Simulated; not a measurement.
# O7Li2Ta2LaV, PBE +U: a self-consistent calculation at fixed positions

Program: an electronic-structure code (development build), plane waves with its own PAW datasets. The cell is a crystal's, with a point defect. It was generated, and needn't be a real material.

## Input

Lengths are in Å, energies in eV and positions fractional. Keys for the starting density, mixing and convergence are left out.

```yaml
crystal:
  lattice:
    - [0.027063, 4.02805, 0.000446]
    - [4.127097, 0.027063, 0.115176]
    - [1.797005, 2.026471, -9.459241]
  atoms:
    - { symbol: O, position: [0.31482, 0.3171, 0.446048], spin: 0.6 }
    - { symbol: O, position: [0.740848, 0.704254, 0.570955], spin: 0.6 }
    - { symbol: O, position: [0.466899, 0.515073, 0.991945], spin: 0.6 }
    - { symbol: Li, position: [0.73329, 0.306988, 0.492098], spin: 0.6 }
    - { symbol: Li, position: [0.231423, 0.68628, 0.502243], spin: 0.6 }
    - { symbol: O, position: [0.584789, 0.038163, 0.801407], spin: 0.6 }
    - { symbol: O, position: [0.088991, 0.579005, 0.79019], spin: 0.6 }
    - { symbol: O, position: [0.404024, 0.9431, 0.187457], spin: 0.6 }
    - { symbol: O, position: [0.922563, 0.391515, 0.190095], spin: 0.6 }
    - { symbol: Ta, position: [0.355041, 0.42, 0.217062], spin: 0.6 }
    - { symbol: Ta, position: [0.599891, 0.618983, 0.776744], spin: 0.6 }
    - { symbol: La, position: [0.998016, 0.003732, 0.99007], spin: 0.6 }
    - { symbol: V, position: [0.869505, 0.883352, 0.30181], spin: -3.0 }
kpoints:
  mp_grid: { grid: [5, 5, 2], shift: [0.5, 0.0, 0.5] }
magnetization:
  spin_polarized: true
scf:
  occupations: { method: fermi_dirac }
  lower_state_search: "off"
hamiltonian:
  pseudopotentials: { kind: paw }
  xc: pbe
  hubbard: { projectors: atomic, sites: [{ species: V, l: d, u_eff: 4.14 }] }
basis:
  ecutwfc: 420
```

## Result

- Free energy: -33415.8296 eV per cell, -2570.4484 eV per atom (its zero depends on the PAW datasets)
- Valence electrons: 98
- Spin: collinear
- Total spin moment of the cell: about -3.1 μB

Electrons near each atom are the smooth valence density's integral over a sphere (radii in Å: O 0.95, Li 1.40, Ta 1.40, La 1.40, V 1.40). The spheres may overlap, only waves up to 11 Å⁻¹ are summed, and the values aren't ionic charges. The spin moments are the program's own, from other spheres that don't overlap.

| Atom | Electrons | Spin moment, μB |
|---|---|---|
| O 1 | 5.64 | -0.02 |
| O 2 | 5.71 | 0.01 |
| O 3 | 5.73 | 0.00 |
| Li 4 | 3.53 | -0.01 |
| Li 5 | 3.85 | 0.00 |
| O 6 | 5.83 | 0.00 |
| O 7 | 5.76 | 0.00 |
| O 8 | 5.76 | 0.01 |
| O 9 | 5.86 | 0.00 |
| Ta 10 | 11.87 | 0.18 |
| Ta 11 | 12.06 | 0.01 |
| La 12 | 8.19 | -0.03 |
| V 13 | 12.17 | -2.58 |

Eigenvalues of the Hubbard occupation matrices (spin up; spin down):

- V 13 3d: 0.07 0.08 0.09 0.12 0.18; 0.15 0.87 0.90 0.96 0.97

Long-wave Fourier components of the smooth valence density, as its integral over the cell times exp(-iG·r), in electrons:

| h k l | d, Å | Re | Im |
|---|---|---|---|
| 0 0 1 | 9.505 | 7.28 | -9.82 |
| 0 0 2 | 4.753 | -18.1 | 4.85 |
| 0 1 0 | 4.077 | -9.43 | 8.74 |
| 0 1 1 | 3.981 | -8.10 | -7.83 |
| 1 0 1 | 3.941 | -10.1 | -11.6 |
| 1 0 0 | 3.940 | -6.35 | 4.14 |
| 0 1 -1 | 3.549 | 10.2 | 3.94 |
| 1 0 2 | 3.400 | 0.65 | -2.70 |
| 1 0 -1 | 3.399 | 5.36 | 3.29 |
| 0 1 2 | 3.368 | -0.30 | -1.76 |
| 0 0 3 | 3.168 | -14.2 | 4.20 |
| 1 1 1 | 2.900 | 16.7 | -6.67 |
| 0 1 -2 | 2.878 | 0.81 | -10.2 |
| 1 -1 0 | 2.862 | 16.1 | 5.45 |

This state isn't known to be the ground state.
